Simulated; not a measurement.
# SiNiC2O6, PBEsol +U: a self-consistent calculation at fixed positions

Program: an electronic-structure code (development build), plane waves with its own PAW datasets. The cell is a known structure type with other elements put in, at an estimated volume. It was generated, and needn't be a real material.

## Input

Lengths are in Å, energies in eV and positions fractional. Keys for the starting density, mixing and convergence are left out.

```yaml
crystal:
  lattice:
    - [4.53417698, 0.0, 0.0]
    - [-2.26708849, 3.92671279, 0.0]
    - [0.0, -2.61780589, 5.04700326]
  atoms:
    - { symbol: Si, position: [0.0, 0.0, 0.0] }
    - { symbol: Ni, position: [0.5, 0.0, 0.5], spin: 2.0 }
    - { symbol: C, position: [0.2391, 0.4782, 0.7173] }
    - { symbol: C, position: [0.7609, 0.5218, 0.2827] }
    - { symbol: O, position: [0.3883, 0.3377, 0.726] }
    - { symbol: O, position: [0.3883, 0.7766, 0.726] }
    - { symbol: O, position: [0.9494, 0.3377, 0.726] }
    - { symbol: O, position: [0.6117, 0.6623, 0.274] }
    - { symbol: O, position: [0.0506, 0.6623, 0.274] }
    - { symbol: O, position: [0.6117, 0.2234, 0.274] }
kpoints:
  mp_grid: { grid: [5, 5, 4], shift: [0.0, 0.0, 0.5] }
magnetization:
  spin_polarized: true
scf:
  occupations: { method: fermi_dirac }
  lower_state_search: "off"
hamiltonian:
  pseudopotentials: { kind: paw }
  xc: pbesol
  hubbard:
    projectors: all-electron-ortho-atomic
    sites: [{ species: Ni, l: d, u_eff: 2.01 }]
basis:
  ecutwfc: 420
```

## Result

- Free energy: -10272.4205 eV per cell, -1027.2420 eV per atom (its zero depends on the PAW datasets)
- Energy extrapolated to zero smearing: -10272.4196 eV per cell
- Valence electrons: 66
- k-points at the start of the run: 30
- Spin: collinear
- Total spin moment of the cell: about 2.0 μB

Electrons near each atom are the smooth valence density's integral over a sphere (radii in Å: Si 1.40, Ni 1.38, C 1.06, O 0.95). The spheres may overlap, only waves up to 11 Å⁻¹ are summed, and the values aren't ionic charges. The spin moments are the program's own, from other spheres that don't overlap.

| Atom | Electrons | Spin moment, μB |
|---|---|---|
| Si 1 | 2.42 | -0.01 |
| Ni 2 | 19.15 | 1.59 |
| C 3 | 7.95 | 0.01 |
| C 4 | 7.95 | 0.01 |
| O 5 | 6.26 | 0.03 |
| O 6 | 6.26 | 0.03 |
| O 7 | 6.26 | 0.03 |
| O 8 | 6.26 | 0.03 |
| O 9 | 6.26 | 0.03 |
| O 10 | 6.26 | 0.03 |

Eigenvalues of the Hubbard occupation matrices (spin up; spin down):

- Ni 2 3d: 0.98 0.98 0.99 0.99 0.99; 0.20 0.20 0.98 0.99 0.99

Long-wave Fourier components of the smooth valence density, as its integral over the cell times exp(-iG·r), in electrons:

| h k l | d, Å | Re | Im |
|---|---|---|---|
| 0 0 1 | 5.047 | -19.8 | 0.00 |
| 0 1 -1 | 3.801 | -18.8 | 0.00 |
| 1 0 0 | 3.801 | -18.8 | 0.00 |
| 1 -1 0 | 3.801 | -18.8 | 0.00 |
| 0 1 0 | 3.486 | 2.44 | 0.00 |
| 1 0 -1 | 3.486 | 2.44 | 0.00 |
| 1 -1 1 | 3.486 | 2.44 | 0.00 |
| 0 1 -2 | 2.725 | 25.9 | 0.00 |
| 1 0 1 | 2.725 | 25.9 | 0.00 |
| 1 -1 -1 | 2.725 | 25.9 | 0.00 |
| 0 0 2 | 2.523 | -13.1 | 0.00 |
| 1 0 -2 | 2.398 | -4.16 | 0.00 |
| 1 -1 2 | 2.398 | -4.16 | 0.00 |
| 0 1 1 | 2.398 | -4.16 | 0.00 |

This state isn't known to be the ground state.
